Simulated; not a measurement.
# Pb2O2Yb6, PBE: a self-consistent calculation at fixed positions

Program: an electronic-structure code (development build), plane waves with its own PAW datasets. The cell is strained, with displaced atoms. It was generated, and needn't be a real material.

## Input

Lengths are in Å, energies in eV and positions fractional. Keys for the starting density, mixing and convergence are left out.

```yaml
crystal:
  lattice:
    - [5.004623, -0.005205, -5.018848]
    - [0.001654, 5.001352, 0.006859]
    - [4.983498, 0.008513, 4.997723]
  atoms:
    - { symbol: Pb, position: [0.995551, 2.5e-05, 0.005788] }
    - { symbol: Pb, position: [0.492108, 2.4e-05, 0.504341] }
    - { symbol: O, position: [0.008028, 0.488801, 0.505391] }
    - { symbol: O, position: [0.506384, 0.508269, 0.994579] }
    - { symbol: Yb, position: [0.25255, 0.491477, 0.761889] }
    - { symbol: Yb, position: [0.742937, 0.501113, 0.244014] }
    - { symbol: Yb, position: [0.993377, 0.008129, 0.493456] }
    - { symbol: Yb, position: [0.503219, 0.00408, 0.016562] }
    - { symbol: Yb, position: [0.265314, 0.477823, 0.22401] }
    - { symbol: Yb, position: [0.749911, 0.506896, 0.749849] }
kpoints:
  mp_grid: { grid: [3, 4, 3], shift: [0.0, 0.0, 0.0] }
magnetization:
  spin_polarized: false
scf:
  occupations: { method: methfessel_paxton, width: 0.0243 }
  lower_state_search: "off"
hamiltonian:
  pseudopotentials: { kind: paw }
  xc: pbe
basis:
  ecutwfc: 420
```

## Result

- Free energy: -107726.7442 eV per cell, -10772.6744 eV per atom (its zero depends on the PAW datasets)
- Energy extrapolated to zero smearing: -107726.7442 eV per cell
- Valence electrons: 184
- k-points at the start of the run: 19
- Spin: not polarised

Electrons near each atom are the smooth valence density's integral over a sphere (radii in Å: Pb 1.40, O 0.95, Yb 1.40). The spheres may overlap, only waves up to 11 Å⁻¹ are summed, and the values aren't ionic charges.

| Atom | Electrons |
|---|---|
| Pb 1 | 12.12 |
| Pb 2 | 12.11 |
| O 3 | 5.58 |
| O 4 | 5.64 |
| Yb 5 | 22.06 |
| Yb 6 | 22.07 |
| Yb 7 | 22.05 |
| Yb 8 | 22.08 |
| Yb 9 | 22.09 |
| Yb 10 | 22.06 |

Long-wave Fourier components of the smooth valence density, as its integral over the cell times exp(-iG·r), in electrons:

| h k l | d, Å | Re | Im |
|---|---|---|---|
| 1 0 0 | 7.088 | -3.46 | 1.12 |
| 0 0 1 | 7.058 | 5.92 | -2.68 |
| 1 0 -1 | 5.008 | -30.3 | -6.30 |
| 0 1 0 | 5.001 | -29.4 | -4.60 |
| 1 0 1 | 4.994 | -29.5 | -0.09 |
| 1 -1 0 | 4.089 | 7.56 | 1.62 |
| 0 1 1 | 4.085 | -7.65 | -2.96 |
| 1 1 0 | 4.084 | -1.67 | -0.09 |
| 0 1 -1 | 4.076 | -2.87 | 4.19 |
| 2 0 0 | 3.544 | -8.26 | 3.65 |
| 1 -1 -1 | 3.544 | -6.98 | 4.37 |
| 1 1 1 | 3.535 | -8.64 | 4.13 |
| 1 1 -1 | 3.534 | -8.52 | 5.71 |
| 1 -1 1 | 3.533 | -8.13 | -0.56 |

This state isn't known to be the ground state.
